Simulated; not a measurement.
# Ta, PBE: a self-consistent calculation at fixed positions

Program: an electronic-structure code (development build), plane waves with its own PAW datasets. The cell is a known structure type with other elements put in, then strained and with its atoms displaced. It was generated, and needn't be a real material.

## Input

Lengths are in Å, energies in eV and positions fractional. Keys for the starting density, mixing and convergence are left out.

```yaml
crystal:
  lattice:
    - [-0.049476, 2.085867, 2.102772]
    - [2.020635, 0.027264, 2.026032]
    - [2.083283, 2.071776, -0.035384]
  atoms:
    - { symbol: Ta, position: [0.044828, 0.03537, 0.899657] }
kpoints:
  mp_grid: { grid: [7, 8, 7], shift: [0.5, 0.5, 0.0] }
magnetization:
  spin_polarized: false
scf:
  occupations: { method: fermi_dirac }
  lower_state_search: "off"
hamiltonian:
  pseudopotentials: { kind: paw }
  xc: pbe
basis:
  ecutwfc: 420
```

## Result

- Free energy: -9931.9899 eV per cell, -9931.9899 eV per atom (its zero depends on the PAW datasets)
- Energy extrapolated to zero smearing: -9931.9687 eV per cell
- Valence electrons: 13
- k-points at the start of the run: 196
- Spin: not polarised

Electrons near each atom are the smooth valence density's integral over a sphere (radii in Å: Ta 1.40). The spheres may overlap, only waves up to 11 Å⁻¹ are summed, and the values aren't ionic charges.

| Atom | Electrons |
|---|---|
| Ta 1 | 11.39 |

Long-wave Fourier components of the smooth valence density, as its integral over the cell times exp(-iG·r), in electrons:

| h k l | d, Å | Re | Im |
|---|---|---|---|
| 1 0 0 | 2.449 | 4.75 | -1.38 |
| 0 0 1 | 2.427 | 3.94 | 2.87 |
| 1 1 1 | 2.373 | 4.66 | 0.59 |
| 0 1 0 | 2.331 | 4.43 | -1.00 |
| 1 1 0 | 2.079 | 3.23 | -1.78 |
| 0 1 1 | 2.074 | 3.37 | 1.46 |
| 1 0 1 | 2.065 | 3.42 | 1.24 |
| 1 0 -1 | 1.510 | 1.02 | -1.32 |
| 2 1 1 | 1.480 | 1.54 | -0.24 |
| 1 1 2 | 1.469 | 1.10 | 1.04 |
| 1 -1 0 | 1.458 | 1.47 | -0.09 |
| 0 1 -1 | 1.451 | 0.95 | -1.08 |
| 1 2 1 | 1.431 | 1.35 | -0.13 |
| 2 1 0 | 1.278 | 0.48 | -0.48 |

This state isn't known to be the ground state.
